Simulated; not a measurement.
# Cs2H4F, PBE: a self-consistent calculation at fixed positions

Program: an electronic-structure code (development build), plane waves with its own PAW datasets. The cell is a known structure type with other elements put in, then strained and with its atoms displaced. It was generated, and needn't be a real material.

## Input

Lengths are in Å, energies in eV and positions fractional. Keys for the starting density, mixing and convergence are left out.

```yaml
crystal:
  lattice:
    - [0.052034, 4.283269, 0.028106]
    - [4.208095, 0.052034, -0.004838]
    - [2.138323, 2.119676, -7.706911]
  atoms:
    - { symbol: Cs, position: [0.350464, 0.351319, 0.29304] }
    - { symbol: Cs, position: [0.646834, 0.675679, 0.708233] }
    - { symbol: H, position: [0.505549, 0.007045, 0.99399] }
    - { symbol: H, position: [0.00483, 0.466301, 0.018702] }
    - { symbol: F, position: [0.99568, 0.005681, 0.983039] }
    - { symbol: H, position: [0.117204, 0.123389, 0.731537] }
    - { symbol: H, position: [0.891989, 0.882628, 0.265926] }
kpoints:
  mp_grid: { grid: [4, 5, 3], shift: [0.5, 0.0, 0.5] }
magnetization:
  spin_polarized: false
scf:
  occupations: { method: fermi_dirac }
  lower_state_search: "off"
hamiltonian:
  pseudopotentials: { kind: paw }
  xc: pbe
basis:
  ecutwfc: 420
```

## Result

- Free energy: -12207.5217 eV per cell, -1743.9317 eV per atom (its zero depends on the PAW datasets)
- Energy extrapolated to zero smearing: -12207.4376 eV per cell
- Valence electrons: 29
- k-points at the start of the run: 30
- Spin: not polarised

Electrons near each atom are the smooth valence density's integral over a sphere (radii in Å: Cs 1.40, H 0.66, F 0.96). The spheres may overlap, only waves up to 11 Å⁻¹ are summed, and the values aren't ionic charges.

| Atom | Electrons |
|---|---|
| Cs 1 | 6.69 |
| Cs 2 | 6.69 |
| H 3 | 0.46 |
| H 4 | 0.45 |
| F 5 | 6.45 |
| H 6 | 0.53 |
| H 7 | 0.55 |

Long-wave Fourier components of the smooth valence density, as its integral over the cell times exp(-iG·r), in electrons:

| h k l | d, Å | Re | Im |
|---|---|---|---|
| 0 0 1 | 7.718 | 4.60 | 0.63 |
| 1 0 0 | 4.140 | 1.80 | 0.10 |
| 1 0 1 | 4.113 | 1.21 | 0.62 |
| 0 1 1 | 4.062 | 0.80 | 0.91 |
| 0 1 0 | 4.057 | 2.56 | 0.00 |
| 0 0 2 | 3.859 | -2.03 | 1.20 |
| 1 0 -1 | 3.312 | 11.1 | -0.20 |
| 1 0 2 | 3.271 | 10.5 | 1.13 |
| 0 1 2 | 3.261 | 10.4 | 0.46 |
| 0 1 -1 | 3.253 | 11.0 | -1.54 |
| 1 1 1 | 3.038 | 11.8 | -0.03 |
| 1 -1 0 | 2.965 | 11.5 | 1.00 |
| 1 1 0 | 2.834 | 2.16 | 0.07 |
| 1 1 2 | 2.820 | 2.59 | 1.16 |

This state isn't known to be the ground state.
